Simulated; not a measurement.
# Os4Si4Ti4, PBE: a self-consistent calculation at fixed positions

Program: an electronic-structure code (development build), plane waves with its own PAW datasets. The cell is disordered. It was generated, and needn't be a real material.

## Input

Lengths are in Å, energies in eV and positions fractional. Keys for the starting density, mixing and convergence are left out.

```yaml
crystal:
  lattice:
    - [4.791715, -0.271457, -0.226871]
    - [0.256746, 6.517578, -0.027138]
    - [0.062011, 0.49879, 5.55997]
  atoms:
    - { symbol: Os, position: [0.974891, 0.233124, 0.309379] }
    - { symbol: Os, position: [0.365016, 0.339193, 0.5891] }
    - { symbol: Os, position: [0.331594, 0.52922, 0.175759] }
    - { symbol: Os, position: [0.824934, 0.542403, 0.046524] }
    - { symbol: Si, position: [0.805776, 0.940343, 0.574427] }
    - { symbol: Si, position: [0.565226, 0.677206, 0.71291] }
    - { symbol: Si, position: [0.299946, 0.106262, 0.924037] }
    - { symbol: Si, position: [0.207569, 0.790001, 0.877181] }
    - { symbol: Ti, position: [0.970236, 0.610165, 0.488232] }
    - { symbol: Ti, position: [0.869999, 0.257841, 0.75815] }
    - { symbol: Ti, position: [0.31272, 0.94358, 0.473895] }
    - { symbol: Ti, position: [0.782877, 0.931982, 0.074088] }
kpoints:
  mp_grid: { grid: [4, 3, 3], shift: [0.0, 0.0, 0.5] }
magnetization:
  spin_polarized: false
scf:
  occupations: { method: fermi_dirac }
  lower_state_search: "off"
hamiltonian:
  pseudopotentials: { kind: paw }
  xc: pbe
basis:
  ecutwfc: 420
```

## Result

- Free energy: -58076.6291 eV per cell, -4839.7191 eV per atom (its zero depends on the PAW datasets)
- Energy extrapolated to zero smearing: -58076.4630 eV per cell
- Valence electrons: 128
- k-points at the start of the run: 19
- Spin: not polarised

Electrons near each atom are the smooth valence density's integral over a sphere (radii in Å: Os 1.40, Si 1.40, Ti 1.40). The spheres may overlap, only waves up to 11 Å⁻¹ are summed, and the values aren't ionic charges.

| Atom | Electrons |
|---|---|
| Os 1 | 15.23 |
| Os 2 | 15.25 |
| Os 3 | 15.16 |
| Os 4 | 15.42 |
| Si 5 | 4.24 |
| Si 6 | 4.42 |
| Si 7 | 3.92 |
| Si 8 | 4.34 |
| Ti 9 | 11.46 |
| Ti 10 | 11.50 |
| Ti 11 | 11.37 |
| Ti 12 | 11.16 |

Long-wave Fourier components of the smooth valence density, as its integral over the cell times exp(-iG·r), in electrons:

| h k l | d, Å | Re | Im |
|---|---|---|---|
| 0 1 0 | 6.498 | -17.7 | -10.4 |
| 0 0 1 | 5.558 | -6.68 | -10.8 |
| 1 0 0 | 4.800 | 16.6 | 0.66 |
| 0 1 1 | 4.413 | 0.71 | 15.7 |
| 0 1 -1 | 4.057 | -10.8 | 4.57 |
| 1 -1 0 | 3.886 | 0.62 | 8.58 |
| 1 1 0 | 3.836 | -4.07 | -3.03 |
| 1 0 -1 | 3.706 | 3.72 | 27.7 |
| 1 0 1 | 3.563 | -1.86 | 14.0 |
| 1 -1 -1 | 3.317 | -7.86 | 10.0 |
| 0 2 0 | 3.249 | 7.66 | 1.42 |
| 1 1 1 | 3.185 | 3.70 | 0.38 |
| 1 1 -1 | 3.130 | 3.78 | 1.27 |
| 1 -1 1 | 3.068 | 15.0 | 4.87 |

This state isn't known to be the ground state.
